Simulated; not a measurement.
# AgGa4CaO8, a composed functional: a self-consistent calculation at fixed positions

Program: an electronic-structure code (development build), plane waves with its own PAW datasets. The cell is a crystal's, with a point defect. It was generated, and needn't be a real material.

## Input

Lengths are in Å, energies in eV and positions fractional. Keys for the starting density, mixing and convergence are left out.

```yaml
crystal:
  lattice:
    - [-0.003437, -0.001232, 5.078929]
    - [4.051387, -4.537023, 2.537816]
    - [4.051907, 4.534409, -2.543312]
  atoms:
    - { symbol: Ag, position: [0.60823, 0.146594, 0.454114] }
    - { symbol: Ga, position: [0.284279, 0.897672, 0.528711] }
    - { symbol: Ga, position: [0.664998, 0.51127, 0.881758] }
    - { symbol: Ga, position: [0.272803, 0.492231, 0.124357] }
    - { symbol: Ca, position: [0.965897, 0.498497, 0.502434] }
    - { symbol: Ga, position: [0.011787, 0.998271, 0.001795] }
    - { symbol: O, position: [0.270164, 0.107583, 0.469226] }
    - { symbol: O, position: [0.954064, 0.851629, 0.546646] }
    - { symbol: O, position: [0.313409, 0.545331, 0.896416] }
    - { symbol: O, position: [0.962012, 0.486432, 0.124287] }
    - { symbol: O, position: [0.398007, 0.654838, 0.32579] }
    - { symbol: O, position: [0.759462, 0.335753, 0.674579] }
    - { symbol: O, position: [0.538167, 0.176446, 0.160077] }
    - { symbol: O, position: [0.562329, 0.822788, 0.836548] }
kpoints:
  mp_grid: { grid: [4, 3, 3], shift: [0.0, 0.5, 0.0] }
magnetization:
  spin_polarized: false
scf:
  occupations: { method: fermi_dirac, width: 0.1071 }
  lower_state_search: "off"
hamiltonian:
  pseudopotentials: { kind: paw }
  xc: { exchange: rpbe, correlation: lyp }
total_charge: -1
basis:
  ecutwfc: 420
```

## Result

- Free energy: -29115.5246 eV per cell, -2079.6803 eV per atom (its zero depends on the PAW datasets)
- Energy extrapolated to zero smearing: -29115.3642 eV per cell
- Valence electrons: 130
- k-points at the start of the run: 19
- Spin: not polarised

Electrons near each atom are the smooth valence density's integral over a sphere (radii in Å: Ag 1.40, Ga 1.40, Ca 1.40, O 0.95). The spheres may overlap, only waves up to 11 Å⁻¹ are summed, and the values aren't ionic charges.

| Atom | Electrons |
|---|---|
| Ag 1 | 19.23 |
| Ga 2 | 14.39 |
| Ga 3 | 14.42 |
| Ga 4 | 15.33 |
| Ca 5 | 8.49 |
| Ga 6 | 11.50 |
| O 7 | 6.09 |
| O 8 | 5.72 |
| O 9 | 5.90 |
| O 10 | 6.05 |
| O 11 | 5.98 |
| O 12 | 5.97 |
| O 13 | 5.64 |
| O 14 | 5.62 |

Long-wave Fourier components of the smooth valence density, as its integral over the cell times exp(-iG·r), in electrons:

| h k l | d, Å | Re | Im |
|---|---|---|---|
| 0 1 0 | 6.045 | -4.60 | -4.12 |
| 0 0 1 | 6.041 | -9.18 | -2.95 |
| 0 1 -1 | 4.535 | -15.8 | 5.93 |
| 1 1 -1 | 4.432 | -11.5 | -6.59 |
| 1 0 0 | 4.431 | -9.95 | -3.32 |
| 1 0 -1 | 4.306 | 21.0 | -1.99 |
| 1 1 0 | 4.301 | 14.5 | 5.07 |
| 0 1 1 | 4.052 | -32.4 | 5.66 |
| 1 1 -2 | 3.123 | -7.87 | -1.55 |
| 1 -1 0 | 3.123 | -14.4 | -8.70 |
| 1 2 -1 | 3.122 | -9.65 | 2.54 |
| 1 0 1 | 3.119 | -7.28 | 0.81 |
| 0 2 0 | 3.022 | 30.4 | -5.59 |
| 0 0 2 | 3.021 | 34.4 | 2.31 |

This state isn't known to be the ground state.
